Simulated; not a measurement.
# Ir3B2, PBEsol with spin-orbit coupling: a self-consistent calculation at fixed positions

Program: an electronic-structure code (development build), plane waves with its own PAW datasets. The cell is a crystal's, with a point defect. It was generated, and needn't be a real material.

## Input

Lengths are in Å, energies in eV and positions fractional. Keys for the starting density, mixing and convergence are left out.

```yaml
crystal:
  lattice:
    - [2.612289, 4.676995, 0.1174]
    - [-2.766061, 4.765776, 0.118979]
    - [-0.000936, 0.080857, 3.11887]
  atoms:
    - { symbol: Ir, position: [0.528529, 0.477541, 0.523777], spin: 1, spin_axis: [-0.0003, 0.02592, 0.99966] }
    - { symbol: Ir, position: [0.465492, 0.008872, 0.481594], spin: 1, spin_axis: [-0.0003, 0.02592, 0.99966] }
    - { symbol: Ir, position: [0.996888, 0.483243, 0.526817], spin: 1, spin_axis: [-0.0003, 0.02592, 0.99966] }
    - { symbol: B, position: [0.330079, 0.346652, 0.030585] }
    - { symbol: B, position: [0.652867, 0.688948, 0.996225] }
kpoints:
  mp_grid: { grid: [4, 4, 6], shift: [0.0, 0.0, 0.5] }
magnetization:
  noncollinear: true
  spin_orbit: true
scf:
  occupations: { method: fermi_dirac, width: 0.0108 }
hamiltonian:
  pseudopotentials: { kind: paw_fr }
  xc: pbesol
basis:
  ecutwfc: 420
```

## Result

- Free energy: -35793.8551 eV per cell, -7158.7710 eV per atom (its zero depends on the PAW datasets)
- Energy extrapolated to zero smearing: -35793.8540 eV per cell
- Valence electrons: 57
- k-points at the start of the run: 96
- Spin: spinor wavefunctions
- Total spin moment of the cell: about (0.0, 0.0, 0.1) μB

Electrons near each atom are the smooth valence density's integral over a sphere (radii in Å: Ir 1.40, B 1.15). The spheres may overlap, only waves up to 11 Å⁻¹ are summed, and the values aren't ionic charges. The spin moments are the program's own, under a smooth weight round each atom that overlaps its neighbours', so an atom can show some of a neighbour's spin and they needn't add up to the total.

| Atom | Electrons | Spin moment (x, y, z), μB |
|---|---|---|
| Ir 1 | 16.14 | 0.00, 0.00, 0.01 |
| Ir 2 | 16.17 | 0.00, 0.00, 0.01 |
| Ir 3 | 16.24 | -0.01, -0.01, 0.03 |
| B 4 | 3.16 | 0.00, 0.00, 0.00 |
| B 5 | 3.13 | 0.00, 0.00, 0.00 |

Long-wave Fourier components of the smooth valence density, as its integral over the cell times exp(-iG·r), in electrons:

| h k l | d, Å | Re | Im |
|---|---|---|---|
| 0 1 0 | 4.738 | -15.2 | -3.80 |
| 1 1 0 | 4.715 | -15.2 | -4.19 |
| 1 0 0 | 4.606 | -14.8 | -0.35 |
| 0 0 1 | 3.116 | -27.5 | 1.81 |
| 1 2 0 | 2.753 | -7.05 | -0.12 |
| 1 -1 0 | 2.688 | -6.80 | -3.97 |
| 2 1 0 | 2.675 | -6.95 | 3.80 |
| 1 1 1 | 2.663 | 7.67 | 3.79 |
| 0 1 1 | 2.634 | 7.37 | -0.92 |
| 1 0 1 | 2.612 | 6.35 | 1.35 |
| 0 1 -1 | 2.574 | 7.08 | 6.13 |
| 1 0 -1 | 2.551 | 7.51 | -1.09 |
| 1 1 -1 | 2.541 | 6.74 | 1.80 |
| 0 2 0 | 2.369 | 21.0 | 2.98 |

This state isn't known to be the ground state.
